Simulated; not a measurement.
# RhLa2In8, r2SCAN: a self-consistent calculation at fixed positions

Program: an electronic-structure code (development build), plane waves with its own PAW datasets. The cell is a known structure type with other elements put in, at an estimated volume. It was generated, and needn't be a real material.

## Input

Lengths are in Å, energies in eV and positions fractional. Keys for the starting density, mixing and convergence are left out.

```yaml
crystal:
  lattice:
    - [4.714753, 0.0, 0.0]
    - [0.0, 4.714753, 0.0]
    - [0.0, 0.0, 12.334899]
  atoms:
    - { symbol: Rh, position: [0.0, 0.0, 0.5] }
    - { symbol: La, position: [0.0, 0.0, 0.80526] }
    - { symbol: La, position: [0.0, 0.0, 0.19474] }
    - { symbol: In, position: [0.5, 0.0, 0.0] }
    - { symbol: In, position: [0.0, 0.5, 0.0] }
    - { symbol: In, position: [0.0, 0.5, 0.61836] }
    - { symbol: In, position: [0.5, 0.0, 0.61836] }
    - { symbol: In, position: [0.0, 0.5, 0.38164] }
    - { symbol: In, position: [0.5, 0.0, 0.38164] }
    - { symbol: In, position: [0.5, 0.5, 0.80366] }
    - { symbol: In, position: [0.5, 0.5, 0.19634] }
kpoints:
  mp_grid: { grid: [4, 4, 2], shift: [0.0, 0.0, 0.0] }
magnetization:
  spin_polarized: false
scf:
  occupations: { method: fermi_dirac, width: 0.0119 }
  lower_state_search: "off"
hamiltonian:
  pseudopotentials: { kind: paw }
  xc: r2scan
basis:
  ecutwfc: 500
```

## Result

- Free energy: -63845.5773 eV per cell, -5804.1434 eV per atom (its zero depends on the PAW datasets)
- Energy extrapolated to zero smearing: -63845.5760 eV per cell
- Valence electrons: 143
- k-points at the start of the run: 12
- Spin: not polarised

Electrons near each atom are the smooth valence density's integral over a sphere (radii in Å: Rh 1.40, La 1.40, In 1.40). The spheres may overlap, only waves up to 11 Å⁻¹ are summed, and the values aren't ionic charges.

| Atom | Electrons |
|---|---|
| Rh 1 | 16.32 |
| La 2 | 8.26 |
| La 3 | 8.26 |
| In 4 | 11.45 |
| In 5 | 11.45 |
| In 6 | 11.51 |
| In 7 | 11.51 |
| In 8 | 11.51 |
| In 9 | 11.51 |
| In 10 | 11.47 |
| In 11 | 11.47 |

Long-wave Fourier components of the smooth valence density, as its integral over the cell times exp(-iG·r), in electrons:

| h k l | d, Å | Re | Im |
|---|---|---|---|
| 0 0 1 | 12.335 | -13.1 | 0.00 |
| 0 0 2 | 6.167 | 10.9 | 0.00 |
| 0 1 0 | 4.715 | 7.80 | 0.00 |
| 1 0 0 | 4.715 | 7.80 | 0.00 |
| 0 1 1 | 4.404 | -15.8 | 0.00 |
| 0 1 -1 | 4.404 | -15.8 | 0.00 |
| 1 0 1 | 4.404 | -15.8 | 0.00 |
| 1 0 -1 | 4.404 | -15.8 | 0.00 |
| 0 0 3 | 4.112 | 2.28 | 0.00 |
| 0 1 2 | 3.746 | 18.2 | 0.00 |
| 0 1 -2 | 3.746 | 18.2 | 0.00 |
| 1 0 2 | 3.746 | 18.2 | 0.00 |
| 1 0 -2 | 3.746 | 18.2 | 0.00 |
| 1 1 0 | 3.334 | -12.1 | 0.00 |

This state isn't known to be the ground state.
